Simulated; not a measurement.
# Pt2H8K4Mn6Ge6Zr, r2SCAN: a self-consistent calculation at fixed positions

Program: an electronic-structure code (development build), plane waves with its own PAW datasets. The cell is a stack of two films. It was generated, and needn't be a real material.

## Input

Lengths are in Å, energies in eV and positions fractional. Keys for the starting density, mixing and convergence are left out.

```yaml
crystal:
  lattice:
    - [5.466089, -0.026056, -0.006215]
    - [0.039334, -8.095012, 0.02831]
    - [-0.013019, -0.039287, 11.479859]
  atoms:
    - { symbol: Pt, position: [0.679759, 0.799122, 0.456131] }
    - { symbol: Pt, position: [0.191157, 0.31381, 0.194346] }
    - { symbol: H, position: [0.897506, 0.807525, 0.069619] }
    - { symbol: H, position: [0.003193, 0.285844, 0.305555] }
    - { symbol: H, position: [0.495375, 0.792376, 0.360814] }
    - { symbol: H, position: [0.42487, 0.294242, 0.114867] }
    - { symbol: H, position: [0.686511, 0.98055, 0.473224] }
    - { symbol: H, position: [0.193468, 0.471836, 0.200673] }
    - { symbol: H, position: [0.146398, 0.101022, 0.198705] }
    - { symbol: H, position: [0.700897, 0.623603, 0.465376] }
    - { symbol: K, position: [0.691465, 0.044326, 0.190515] }
    - { symbol: K, position: [0.704919, 0.549634, 0.20316] }
    - { symbol: K, position: [0.197306, 0.045173, 0.470868] }
    - { symbol: K, position: [0.167375, 0.565085, 0.465254] }
    - { symbol: Mn, position: [0.060402, 0.503715, 0.81772] }
    - { symbol: Mn, position: [0.799354, 0.531146, 0.630798] }
    - { symbol: Mn, position: [0.565069, 0.524258, 0.817101] }
    - { symbol: Mn, position: [0.582994, 0.029902, 0.810481] }
    - { symbol: Mn, position: [0.784275, 0.02217, 0.632183] }
    - { symbol: Mn, position: [0.051465, 0.024755, 0.811387] }
    - { symbol: Ge, position: [0.802896, 0.801866, 0.764576] }
    - { symbol: Ge, position: [0.334989, 0.745291, 0.876945] }
    - { symbol: Zr, position: [0.345953, 0.766538, 0.635381] }
    - { symbol: Ge, position: [0.281764, 0.464121, 0.63095] }
    - { symbol: Ge, position: [0.292801, 0.151389, 0.64894] }
    - { symbol: Ge, position: [0.828484, 0.26252, 0.748318] }
    - { symbol: Ge, position: [0.362456, 0.287018, 0.888786] }
kpoints:
  mp_grid: { grid: [4, 3, 2], shift: [0.5, 0.5, 0.5] }
magnetization:
  spin_polarized: false
scf:
  occupations: { method: gaussian, width: 0.0194 }
  lower_state_search: "off"
hamiltonian:
  pseudopotentials: { kind: paw }
  xc: r2scan
basis:
  ecutwfc: 500
```

## Result

- Free energy: -84788.5834 eV per cell, -3140.3179 eV per atom (its zero depends on the PAW datasets)
- Energy extrapolated to zero smearing: -84788.5796 eV per cell
- Valence electrons: 266
- k-points at the start of the run: 12
- Spin: not polarised

Electrons near each atom are the smooth valence density's integral over a sphere (radii in Å: Pt 1.40, H 0.66, K 1.40, Mn 1.40, Ge 1.40, Zr 1.40). The spheres may overlap, only waves up to 11 Å⁻¹ are summed, and the values aren't ionic charges.

| Atom | Electrons |
|---|---|
| Pt 1 | 17.75 |
| Pt 2 | 17.67 |
| H 3 | 0.53 |
| H 4 | 0.69 |
| H 5 | 0.80 |
| H 6 | 0.74 |
| H 7 | 0.85 |
| H 8 | 1.13 |
| H 9 | 0.67 |
| H 10 | 0.89 |
| K 11 | 7.84 |
| K 12 | 7.83 |
| K 13 | 8.08 |
| K 14 | 8.27 |
| Mn 15 | 14.53 |
| Mn 16 | 14.42 |
| Mn 17 | 14.71 |
| Mn 18 | 14.80 |
| Mn 19 | 14.72 |
| Mn 20 | 14.59 |
| Ge 21 | 13.33 |
| Ge 22 | 12.98 |
| Zr 23 | 10.09 |
| Ge 24 | 13.50 |
| Ge 25 | 13.14 |
| Ge 26 | 13.27 |
| Ge 27 | 12.89 |

Long-wave Fourier components of the smooth valence density, as its integral over the cell times exp(-iG·r), in electrons:

| h k l | d, Å | Re | Im |
|---|---|---|---|
| 0 0 1 | 11.480 | -22.7 | 104 |
| 0 1 0 | 8.095 | -5.24 | -3.17 |
| 0 1 1 | 6.637 | -12.8 | -16.8 |
| 0 1 -1 | 6.594 | -0.82 | -24.8 |
| 0 0 2 | 5.740 | -64.2 | -1.39 |
| 1 0 0 | 5.466 | -6.69 | -0.47 |
| 1 0 -1 | 4.939 | 2.17 | -9.75 |
| 1 0 1 | 4.931 | -12.0 | -15.4 |
| 0 1 2 | 4.697 | -17.7 | 32.3 |
| 0 1 -2 | 4.667 | 25.2 | 22.3 |
| 1 1 0 | 4.550 | -33.8 | 6.67 |
| 1 -1 0 | 4.510 | 27.9 | 34.1 |
| 1 1 1 | 4.233 | 8.04 | 23.4 |
| 1 1 -1 | 4.227 | 20.2 | -11.0 |

This state isn't known to be the ground state.
